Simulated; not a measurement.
# Ti, r2SCAN: a self-consistent calculation at fixed positions

Program: an electronic-structure code (development build), plane waves with its own PAW datasets. The cell is a known structure type with other elements put in, at an estimated volume. It was generated, and needn't be a real material.

## Input

Lengths are in Å, energies in eV and positions fractional. Keys for the starting density, mixing and convergence are left out.

```yaml
crystal:
  lattice:
    - [-1.55484, 1.55484, 1.55484]
    - [1.55484, -1.55484, 1.55484]
    - [1.55484, 1.55484, -1.55484]
  atoms:
    - { symbol: Ti, position: [0.0, 0.0, 0.0] }
kpoints:
  mp_grid: { grid: [8, 8, 8], shift: [0.5, 0.5, 0.5] }
magnetization:
  spin_polarized: false
scf:
  occupations: { method: fermi_dirac }
  lower_state_search: "off"
hamiltonian:
  pseudopotentials: { kind: paw }
  xc: r2scan
basis:
  ecutwfc: 500
```

## Result

- Free energy: -2504.1495 eV per cell, -2504.1495 eV per atom (its zero depends on the PAW datasets)
- Energy extrapolated to zero smearing: -2504.1191 eV per cell
- Valence electrons: 12
- k-points at the start of the run: 26
- Spin: not polarised

Electrons near each atom are the smooth valence density's integral over a sphere (radii in Å: Ti 1.40). The spheres may overlap, only waves up to 11 Å⁻¹ are summed, and the values aren't ionic charges.

| Atom | Electrons |
|---|---|
| Ti 1 | 11.23 |

Long-wave Fourier components of the smooth valence density, as its integral over the cell times exp(-iG·r), in electrons:

| h k l | d, Å | Re | Im |
|---|---|---|---|
| 0 0 1 | 2.199 | 5.38 | 0.00 |
| 0 1 0 | 2.199 | 5.38 | 0.00 |
| 0 1 -1 | 2.199 | 5.38 | 0.00 |
| 1 0 0 | 2.199 | 5.38 | 0.00 |
| 1 0 -1 | 2.199 | 5.38 | 0.00 |
| 1 -1 0 | 2.199 | 5.38 | 0.00 |
| 1 1 -1 | 1.555 | 3.29 | 0.00 |
| 1 -1 1 | 1.555 | 3.29 | 0.00 |
| 1 -1 -1 | 1.555 | 3.29 | 0.00 |
| 0 1 1 | 1.270 | 1.95 | 0.00 |
| 0 1 -2 | 1.270 | 1.95 | 0.00 |
| 1 0 1 | 1.270 | 1.95 | 0.00 |
| 1 0 -2 | 1.270 | 1.95 | 0.00 |
| 1 -2 0 | 1.270 | 1.95 | 0.00 |

This state isn't known to be the ground state.
